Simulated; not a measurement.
# K4Zr2, PBE0: a self-consistent calculation at fixed positions

Program: an electronic-structure code (development build), plane waves with its own PAW datasets. The cell matches entry 2310733 of the Crystallography Open Database, at 1.022 times its volume per atom.

## Input

Lengths are in Å, energies in eV and positions fractional. Keys for the starting density, mixing and convergence are left out.

```yaml
crystal:
  lattice:
    - [3.323741, 5.75108, 0.0]
    - [3.323741, -5.75108, 0.0]
    - [0.0, 0.0, -7.010073]
  atoms:
    - { symbol: K, position: [0.6667, 0.3333, 0.75] }
    - { symbol: K, position: [0.3333, 0.6667, 0.25] }
    - { symbol: Zr, position: [0.3333, 0.6667, 0.75] }
    - { symbol: Zr, position: [0.6667, 0.3333, 0.25] }
    - { symbol: K, position: [0.0, 0.0, 0.0] }
    - { symbol: K, position: [0.0, 0.0, 0.5] }
kpoints:
  mp_grid: { grid: [2, 2, 2], shift: [0, 0, 0] }
magnetization:
  spin_polarized: false
scf:
  occupations: { method: fermi_dirac, width: 0.1293 }
hamiltonian:
  pseudopotentials: { kind: paw }
  xc: pbe0
basis:
  ecutwfc: 420
```

## Result

The hybrid ran on the mesh above. Its free energy and density were then corrected to a 3×3×3 mesh, by adding the change that a PBE run showed between the two meshes.

- Free energy: -14517.1409 eV per cell, -2419.5235 eV per atom (its zero depends on the PAW datasets)
- Valence electrons: 60
- k-points at the start of the run: 6
- Spin: not polarised

Electrons near each atom are the smooth valence density's integral over a sphere (radii in Å: K 1.40, Zr 1.40). The spheres may overlap, only waves up to 11 Å⁻¹ are summed, and the values aren't ionic charges.

| Atom | Electrons |
|---|---|
| K 1 | 7.86 |
| K 2 | 7.86 |
| Zr 3 | 9.69 |
| Zr 4 | 9.69 |
| K 5 | 7.83 |
| K 6 | 7.83 |

Long-wave Fourier components of the smooth valence density, as its integral over the cell times exp(-iG·r), in electrons:

| h k l | d, Å | Re | Im |
|---|---|---|---|
| 0 1 0 | 5.755 | -2.31 | 0.00 |
| 1 0 0 | 5.755 | -2.31 | 0.00 |
| 1 -1 0 | 5.751 | -2.33 | 0.00 |
| 0 1 1 | 4.448 | -2.82 | 0.00 |
| 0 1 -1 | 4.448 | 2.82 | 0.00 |
| 1 0 1 | 4.448 | 2.82 | 0.00 |
| 1 0 -1 | 4.448 | -2.82 | 0.00 |
| 1 -1 1 | 4.446 | -2.82 | 0.00 |
| 1 -1 -1 | 4.446 | 2.82 | 0.00 |
| 0 0 2 | 3.505 | -12.6 | 0.00 |
| 1 1 0 | 3.324 | 34.8 | 0.00 |
| 1 -2 0 | 3.321 | 34.6 | 0.00 |
| 2 -1 0 | 3.321 | 34.6 | 0.00 |
| 0 1 2 | 2.994 | 20.8 | 0.00 |

This state isn't known to be the ground state.
